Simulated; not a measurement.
# RuZr, PBE with spin-orbit coupling: a self-consistent calculation at fixed positions

Program: an electronic-structure code (development build), plane waves with its own PAW datasets. The cell is a known structure type with other elements put in, then strained and with its atoms displaced. It was generated, and needn't be a real material.

## Input

Lengths are in Å, energies in eV and positions fractional. Keys for the starting density, mixing and convergence are left out.

```yaml
crystal:
  lattice:
    - [3.246234, -0.031878, -0.043492]
    - [-0.031878, 3.305333, -0.020388]
    - [-0.043492, -0.020388, 3.243675]
  atoms:
    - { symbol: Ru, position: [0.016193, 0.018743, 0.977401], spin: 2, spin_axis: [0.99986, -0.00982, -0.0134] }
    - { symbol: Zr, position: [0.490493, 0.498105, 0.509735] }
kpoints:
  mp_grid: { grid: [6, 5, 6], shift: [0.0, 0.0, 0.5] }
magnetization:
  noncollinear: true
  spin_orbit: true
scf:
  occupations: { method: gaussian, width: 0.0527 }
hamiltonian:
  pseudopotentials: { kind: paw_fr }
  xc: pbe
basis:
  ecutwfc: 420
```

## Result

- Free energy: -10066.2104 eV per cell, -5033.1052 eV per atom (its zero depends on the PAW datasets)
- Energy extrapolated to zero smearing: -10066.2100 eV per cell
- Valence electrons: 28
- k-points at the start of the run: 180
- Spin: spinor wavefunctions, with every site's spin moment under 0.01 μB

Electrons near each atom are the smooth valence density's integral over a sphere (radii in Å: Ru 1.40, Zr 1.40). The spheres may overlap, only waves up to 11 Å⁻¹ are summed, and the values aren't ionic charges.

| Atom | Electrons |
|---|---|
| Ru 1 | 15.24 |
| Zr 2 | 10.20 |

Long-wave Fourier components of the smooth valence density, as its integral over the cell times exp(-iG·r), in electrons:

| h k l | d, Å | Re | Im |
|---|---|---|---|
| 0 1 0 | 3.305 | 3.86 | -1.33 |
| 1 0 0 | 3.245 | 3.87 | -1.46 |
| 0 0 1 | 3.243 | 3.80 | 1.88 |
| 1 -1 0 | 2.338 | 11.4 | 0.32 |
| 0 1 -1 | 2.329 | 11.1 | -1.56 |
| 1 0 -1 | 2.325 | 11.1 | -1.25 |
| 0 1 1 | 2.300 | 11.1 | -0.03 |
| 1 1 0 | 2.293 | 10.9 | -1.26 |
| 1 0 1 | 2.263 | 10.9 | 0.27 |
| 1 -1 -1 | 1.906 | 2.35 | -0.96 |
| 1 1 -1 | 1.897 | 2.05 | -2.20 |
| 1 -1 1 | 1.887 | 2.28 | 0.84 |
| 1 1 1 | 1.848 | 2.26 | -0.41 |
| 0 2 0 | 1.652 | 5.76 | -0.86 |

This state isn't known to be the ground state.
